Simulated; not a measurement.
# CN2OH4, a composed functional: a self-consistent calculation at fixed positions

Program: an electronic-structure code (development build), plane waves with its own PAW datasets. The system is an isolated atom, molecule or cluster in a periodic box.

## Input

Lengths are in Å, energies in eV and positions fractional. Keys for the starting density, mixing and convergence are left out.

```yaml
crystal:
  lattice:
    - [8.610863, 0.0, 0.0]
    - [0.0, 10.92538, 0.0]
    - [0.0, 0.0, 9.776575]
  atoms:
    - { symbol: C, position: [0.516971581, 0.606143743, 0.494489982] }
    - { symbol: "N", position: [0.544384168, 0.496610316, 0.427312256] }
    - { symbol: "N", position: [0.454880864, 0.380913672, 0.4513995] }
    - { symbol: O, position: [0.557671851, 0.328280512, 0.550656752] }
    - { symbol: H, position: [0.583480883, 0.671719488, 0.462128866] }
    - { symbol: H, position: [0.416519117, 0.581541893, 0.577378027] }
    - { symbol: H, position: [0.470488237, 0.329831191, 0.366855376] }
    - { symbol: H, position: [0.506895475, 0.343422257, 0.633144624] }
kpoints:
  mp_grid: { grid: [1, 1, 1], shift: [0, 0, 0] }
magnetization:
  spin_polarized: false
scf:
  occupations: { method: gaussian, width: 0.0222 }
hamiltonian:
  pseudopotentials: { kind: paw }
  xc:
    exchange: pbe
    correlation: pbe
    exx: { coeff: 0.29, omega: 0.248 }
basis:
  ecutwfc: 420
```

## Result

- Free energy: -1644.3019 eV per cell, -205.5377 eV per atom (its zero depends on the PAW datasets)
- Valence electrons: 24
- k-points at the start of the run: 1
- Spin: not polarised

Electrons near each atom are the smooth valence density's integral over a sphere (radii in Å: C 1.06, N 1.02, O 0.95, H 0.66). The spheres may overlap, only waves up to 11 Å⁻¹ are summed, and the values aren't ionic charges.

| Atom | Electrons |
|---|---|
| C 1 | 4.45 |
| N 2 | 5.12 |
| N 3 | 5.39 |
| O 4 | 5.97 |
| H 5 | 1.02 |
| H 6 | 0.72 |
| H 7 | 0.99 |
| H 8 | 1.16 |

Long-wave Fourier components of the smooth valence density, as its integral over the cell times exp(-iG·r), in electrons:

| h k l | d, Å | Re | Im |
|---|---|---|---|
| 0 1 0 | 10.925 | -16.5 | -6.57 |
| 0 0 1 | 9.777 | -21.3 | -1.75 |
| 1 0 0 | 8.611 | -21.5 | 2.42 |
| 0 1 1 | 7.285 | 15.3 | 7.85 |
| 0 1 -1 | 7.285 | 14.0 | 3.47 |
| 1 1 0 | 6.763 | 15.3 | 4.48 |
| 1 -1 0 | 6.763 | 14.3 | -7.35 |
| 1 0 1 | 6.462 | 18.9 | -0.58 |
| 1 0 -1 | 6.462 | 19.4 | -3.78 |
| 1 1 1 | 5.562 | -14.3 | -4.72 |
| 1 1 -1 | 5.562 | -12.9 | -2.93 |
| 1 -1 1 | 5.562 | -12.3 | 3.25 |
| 1 -1 -1 | 5.562 | -13.1 | 9.40 |
| 0 2 0 | 5.463 | 1.89 | 5.83 |

This state isn't known to be the ground state.
